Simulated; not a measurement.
# Te4Pb4Li4, r2SCAN: a self-consistent calculation at fixed positions

Program: an electronic-structure code (development build), plane waves with its own PAW datasets. The cell is a known structure type with other elements put in, at an estimated volume. It was generated, and needn't be a real material.

## Input

Lengths are in Å, energies in eV and positions fractional. Keys for the starting density, mixing and convergence are left out.

```yaml
crystal:
  lattice:
    - [8.032348, 0.0, 0.0]
    - [0.0, 4.798654, 0.0]
    - [0.0, 0.0, 8.723504]
  atoms:
    - { symbol: Te, position: [0.2486, 0.25, 0.8934] }
    - { symbol: Te, position: [0.2514, 0.75, 0.3934] }
    - { symbol: Te, position: [0.7486, 0.25, 0.6066] }
    - { symbol: Te, position: [0.7514, 0.75, 0.1066] }
    - { symbol: Pb, position: [0.0134, 0.25, 0.1947] }
    - { symbol: Pb, position: [0.4866, 0.75, 0.6947] }
    - { symbol: Pb, position: [0.5134, 0.25, 0.3053] }
    - { symbol: Pb, position: [0.9866, 0.75, 0.8053] }
    - { symbol: Li, position: [0.1567, 0.25, 0.5751] }
    - { symbol: Li, position: [0.3433, 0.75, 0.0751] }
    - { symbol: Li, position: [0.6567, 0.25, 0.9249] }
    - { symbol: Li, position: [0.8433, 0.75, 0.4249] }
kpoints:
  mp_grid: { grid: [3, 4, 2], shift: [0.5, 0.0, 0.0] }
magnetization:
  spin_polarized: false
scf:
  occupations: { method: fermi_dirac }
  lower_state_search: "off"
hamiltonian:
  pseudopotentials: { kind: paw }
  xc: r2scan
basis:
  ecutwfc: 500
```

## Result

- Free energy: -76488.6515 eV per cell, -6374.0543 eV per atom (its zero depends on the PAW datasets)
- Energy extrapolated to zero smearing: -76488.5622 eV per cell
- Valence electrons: 132
- k-points at the start of the run: 12
- Spin: not polarised

Electrons near each atom are the smooth valence density's integral over a sphere (radii in Å: Te 1.40, Pb 1.40, Li 1.40). The spheres may overlap, only waves up to 11 Å⁻¹ are summed, and the values aren't ionic charges.

| Atom | Electrons |
|---|---|
| Te 1 | 14.10 |
| Te 2 | 14.10 |
| Te 3 | 14.10 |
| Te 4 | 14.10 |
| Pb 5 | 11.91 |
| Pb 6 | 11.91 |
| Pb 7 | 11.91 |
| Pb 8 | 11.91 |
| Li 9 | 2.46 |
| Li 10 | 2.46 |
| Li 11 | 2.46 |
| Li 12 | 2.46 |

Long-wave Fourier components of the smooth valence density, as its integral over the cell times exp(-iG·r), in electrons:

| h k l | d, Å | Re | Im |
|---|---|---|---|
| 1 0 1 | 5.909 | 11.2 | 0.00 |
| 1 0 -1 | 5.909 | 11.2 | 0.00 |
| 0 0 2 | 4.362 | -14.6 | 0.00 |
| 0 1 1 | 4.205 | -3.43 | 0.00 |
| 0 1 -1 | 4.205 | 3.43 | 0.00 |
| 2 0 0 | 4.016 | -12.1 | 0.00 |
| 1 0 2 | 3.833 | 36.6 | 0.00 |
| 1 0 -2 | 3.833 | -36.6 | 0.00 |
| 1 1 1 | 3.725 | -29.9 | 0.00 |
| 1 1 -1 | 3.725 | -29.9 | 0.00 |
| 1 -1 1 | 3.725 | 29.9 | 0.00 |
| 1 -1 -1 | 3.725 | 29.9 | 0.00 |
| 2 0 1 | 3.648 | -1.79 | 0.00 |
| 2 0 -1 | 3.648 | 1.79 | 0.00 |

This state isn't known to be the ground state.
